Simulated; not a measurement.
# CsP3F4, r2SCAN: a self-consistent calculation at fixed positions

Program: an electronic-structure code (development build), plane waves with its own PAW datasets. The cell is a known structure type with other elements put in, at an estimated volume. It was generated, and needn't be a real material.

## Input

Lengths are in Å, energies in eV and positions fractional. Keys for the starting density, mixing and convergence are left out.

```yaml
crystal:
  lattice:
    - [3.933818, 0.0, 0.0]
    - [0.0, 3.933818, 0.0]
    - [0.0, 0.0, 9.94947]
  atoms:
    - { symbol: Cs, position: [0.0, 0.0, 0.5] }
    - { symbol: P, position: [0.5, 0.5, 0.27771] }
    - { symbol: P, position: [0.5, 0.5, 0.72229] }
    - { symbol: P, position: [0.0, 0.0, 0.0] }
    - { symbol: F, position: [0.0, 0.5, 0.15339] }
    - { symbol: F, position: [0.5, 0.0, 0.15339] }
    - { symbol: F, position: [0.0, 0.5, 0.84661] }
    - { symbol: F, position: [0.5, 0.0, 0.84661] }
kpoints:
  mp_grid: { grid: [5, 5, 2], shift: [0.0, 0.0, 0.5] }
magnetization:
  spin_polarized: false
scf:
  occupations: { method: fermi_dirac }
  lower_state_search: "off"
hamiltonian:
  pseudopotentials: { kind: paw }
  xc: r2scan
basis:
  ecutwfc: 500
```

## Result

- Free energy: -11191.1190 eV per cell, -1398.8899 eV per atom (its zero depends on the PAW datasets)
- Energy extrapolated to zero smearing: -11191.0009 eV per cell
- Valence electrons: 52
- k-points at the start of the run: 6
- Spin: not polarised

Electrons near each atom are the smooth valence density's integral over a sphere (radii in Å: Cs 1.40, P 1.39, F 0.96). The spheres may overlap, only waves up to 11 Å⁻¹ are summed, and the values aren't ionic charges.

| Atom | Electrons |
|---|---|
| Cs 1 | 6.70 |
| P 2 | 3.83 |
| P 3 | 3.83 |
| P 4 | 3.45 |
| F 5 | 6.59 |
| F 6 | 6.59 |
| F 7 | 6.59 |
| F 8 | 6.59 |

Long-wave Fourier components of the smooth valence density, as its integral over the cell times exp(-iG·r), in electrons:

| h k l | d, Å | Re | Im |
|---|---|---|---|
| 0 0 1 | 9.950 | 10.6 | 0.00 |
| 0 0 2 | 4.975 | -6.27 | 0.00 |
| 0 1 0 | 3.934 | 1.74 | 0.00 |
| 1 0 0 | 3.934 | 1.74 | 0.00 |
| 0 1 1 | 3.658 | -1.06 | 0.00 |
| 0 1 -1 | 3.658 | -1.06 | 0.00 |
| 1 0 1 | 3.658 | -1.06 | 0.00 |
| 1 0 -1 | 3.658 | -1.06 | 0.00 |
| 0 0 3 | 3.317 | -21.5 | 0.00 |
| 0 1 2 | 3.086 | 7.85 | 0.00 |
| 0 1 -2 | 3.086 | 7.85 | 0.00 |
| 1 0 2 | 3.086 | 7.85 | 0.00 |
| 1 0 -2 | 3.086 | 7.85 | 0.00 |
| 1 1 0 | 2.782 | -14.4 | 0.00 |

This state isn't known to be the ground state.
